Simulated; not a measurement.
# NaO2Rh, HSE06: a self-consistent calculation at fixed positions

Program: an electronic-structure code (development build), plane waves with its own PAW datasets. The cell is strained, with displaced atoms. It was generated, and needn't be a real material.

## Input

Lengths are in Å, energies in eV and positions fractional. Keys for the starting density, mixing and convergence are left out.

```yaml
crystal:
  lattice:
    - [3.166965, -0.019514, -0.01904]
    - [-1.600382, 2.70314, 0.019213]
    - [-0.020553, -1.776881, 5.237224]
  atoms:
    - { symbol: Na, position: [0.990499, 0.008208, 0.998626] }
    - { symbol: O, position: [0.238253, 0.470122, 0.710745] }
    - { symbol: O, position: [0.771721, 0.512281, 0.297416] }
    - { symbol: Rh, position: [0.498981, 0.987125, 0.497464] }
kpoints:
  mp_grid: { grid: [5, 5, 2], shift: [0, 0, 0] }
magnetization:
  spin_polarized: false
scf:
  occupations: { method: fermi_dirac }
hamiltonian:
  pseudopotentials: { kind: paw }
  xc: hse06
basis:
  ecutwfc: 420
```

## Result

The hybrid ran on the mesh above. Its free energy and density were then corrected to a 7×7×4 mesh, by adding the change that a PBE run showed between the two meshes.

- Free energy: -9025.6118 eV per cell, -2256.4030 eV per atom (its zero depends on the PAW datasets)
- Valence electrons: 38
- k-points at the start of the run: 26
- Spin: not polarised

Electrons near each atom are the smooth valence density's integral over a sphere (radii in Å: Na 1.40, O 0.95, Rh 1.40). The spheres may overlap, only waves up to 11 Å⁻¹ are summed, and the values aren't ionic charges.

| Atom | Electrons |
|---|---|
| Na 1 | 8.48 |
| O 2 | 5.67 |
| O 3 | 5.69 |
| Rh 4 | 16.37 |

Long-wave Fourier components of the smooth valence density, as the integral over the cell of the density times exp(-iG·r), in electrons:

| h k l | d, Å | Re | Im |
|---|---|---|---|
| 0 0 1 | 5.243 | -9.32 | -0.07 |
| 1 -1 0 | 2.710 | -3.11 | 1.42 |
| 1 0 0 | 2.673 | -2.39 | 0.29 |
| 0 1 -1 | 2.651 | -2.04 | -0.91 |
| 0 0 2 | 2.622 | 8.64 | 0.77 |
| 1 -1 1 | 2.580 | 7.69 | 1.09 |
| 1 0 -1 | 2.572 | 7.55 | 0.28 |
| 0 1 0 | 2.554 | 7.46 | -0.02 |
| 1 -1 -1 | 2.266 | 20.4 | -0.54 |
| 1 0 1 | 2.227 | 19.9 | 0.20 |
| 0 1 -2 | 2.215 | 19.7 | 0.65 |
| 1 0 -2 | 2.062 | 1.02 | 0.46 |
| 1 -1 2 | 2.054 | 1.41 | 0.58 |
| 0 1 1 | 2.053 | 0.87 | -0.84 |

This state isn't known to be the ground state.
